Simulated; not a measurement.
# N, r2SCAN: a self-consistent calculation at fixed positions

Program: an electronic-structure code (development build), plane waves with its own PAW datasets. The system is an isolated atom, molecule or cluster in a periodic box.

## Input

Lengths are in Å, energies in eV and positions fractional. Keys for the starting density, mixing and convergence are left out.

```yaml
crystal:
  lattice:
    - [11.665309, 0.0, 0.0]
    - [0.0, 10.679232, 0.0]
    - [0.0, 0.0, 10.905922]
  atoms:
    - { symbol: "N", position: [0.134025, 0.493092, 0.879804] }
kpoints:
  mp_grid: { grid: [1, 1, 1], shift: [0.0, 0.0, 0.0] }
magnetization:
  spin_polarized: false
scf:
  occupations: { method: gaussian, width: 0.0996 }
  lower_state_search: "off"
hamiltonian:
  pseudopotentials: { kind: paw }
  xc: r2scan
basis:
  ecutwfc: 500
```

## Result

- Free energy: -375.8811 eV per cell, -375.8811 eV per atom (its zero depends on the PAW datasets)
- Energy extrapolated to zero smearing: -375.7968 eV per cell
- Valence electrons: 5
- k-points at the start of the run: 1
- Spin: not polarised

Electrons near each atom are the smooth valence density's integral over a sphere (radii in Å: N 1.02). The spheres may overlap, only waves up to 11 Å⁻¹ are summed, and the values aren't ionic charges.

| Atom | Electrons |
|---|---|
| N 1 | 3.99 |

Long-wave Fourier components of the smooth valence density, as its integral over the cell times exp(-iG·r), in electrons:

| h k l | d, Å | Re | Im |
|---|---|---|---|
| 1 0 0 | 11.665 | 3.22 | -3.61 |
| 0 0 1 | 10.906 | 3.50 | 3.30 |
| 0 1 0 | 10.679 | -4.79 | -0.21 |
| 1 0 1 | 7.967 | 4.63 | -0.40 |
| 1 0 -1 | 7.967 | -0.12 | -4.65 |
| 1 1 0 | 7.877 | -3.24 | 3.32 |
| 1 -1 0 | 7.877 | -2.94 | 3.59 |
| 0 1 1 | 7.630 | -3.22 | -3.31 |
| 0 1 -1 | 7.630 | -3.50 | 3.02 |
| 1 1 1 | 6.386 | -4.46 | 0.19 |
| 1 1 -1 | 6.386 | -0.08 | 4.46 |
| 1 -1 1 | 6.386 | -4.43 | 0.58 |
| 1 -1 -1 | 6.386 | 0.31 | 4.45 |
| 2 0 0 | 5.833 | -0.49 | -4.34 |

This state isn't known to be the ground state.
